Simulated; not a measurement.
# Yb2Te2, PBE +U: a self-consistent calculation at fixed positions

Program: an electronic-structure code (development build), plane waves with its own PAW datasets. The cell matches entry 1527816 of the Crystallography Open Database, at 0.998 times its volume per atom.

## Input

Lengths are in Å, energies in eV and positions fractional. Keys for the starting density, mixing and convergence are left out.

```yaml
crystal:
  lattice:
    - [3.18333121, 3.18333121, 6.36666241]
    - [6.36666241, 3.18333121, 3.18333121]
    - [3.18333121, 6.36666241, 3.18333121]
  atoms:
    - { symbol: Yb, position: [0.0, 0.0, 0.0] }
    - { symbol: Yb, position: [0.5, 0.5, 0.5] }
    - { symbol: Te, position: [0.25, 0.25, 0.25] }
    - { symbol: Te, position: [0.75, 0.75, 0.75] }
kpoints:
  mp_grid: { grid: [5, 5, 5], shift: [0.5, 0.5, 0.5] }
magnetization:
  spin_polarized: true
scf:
  occupations: { method: fermi_dirac }
hamiltonian:
  pseudopotentials: { kind: paw }
  xc: pbe
  hubbard:
    projectors: all-electron-ortho-atomic
    sites: [{ species: Yb, l: f, u: 7.08, j: 0.77 }]
basis:
  ecutwfc: 420
```

## Result

- Free energy: -41555.5874 eV per cell, -10388.8969 eV per atom (its zero depends on the PAW datasets)
- Energy extrapolated to zero smearing: -41555.5873 eV per cell
- Valence electrons: 80
- k-points at the start of the run: 19
- Spin: collinear, with every site's spin moment under 0.01 μB

Electrons near each atom are the smooth valence density's integral over a sphere (radii in Å: Yb 1.40, Te 1.40). The spheres may overlap, only waves up to 11 Å⁻¹ are summed, and the values aren't ionic charges.

| Atom | Electrons |
|---|---|
| Yb 1 | 22.07 |
| Yb 2 | 22.07 |
| Te 3 | 14.26 |
| Te 4 | 14.26 |

Long-wave Fourier components of the smooth valence density, as its integral over the cell times exp(-iG·r), in electrons:

| h k l | d, Å | Re | Im |
|---|---|---|---|
| 2 2 2 | 3.676 | 14.5 | 0.00 |
| 0 1 1 | 3.676 | 14.5 | 0.00 |
| 1 1 0 | 3.676 | 14.5 | 0.00 |
| 1 0 1 | 3.676 | 14.5 | 0.00 |
| 1 2 1 | 3.183 | 54.0 | 0.00 |
| 2 1 1 | 3.183 | 54.0 | 0.00 |
| 1 1 2 | 3.183 | 54.0 | 0.00 |
| 2 3 3 | 2.251 | 40.8 | 0.00 |
| 3 3 2 | 2.251 | 40.8 | 0.00 |
| 3 2 3 | 2.251 | 40.8 | 0.00 |
| 0 1 -1 | 2.251 | 40.8 | 0.00 |
| 1 0 -1 | 2.251 | 40.8 | 0.00 |
| 1 -1 0 | 2.251 | 40.8 | 0.00 |
| 4 3 3 | 1.920 | 11.9 | 0.00 |

This state isn't known to be the ground state.
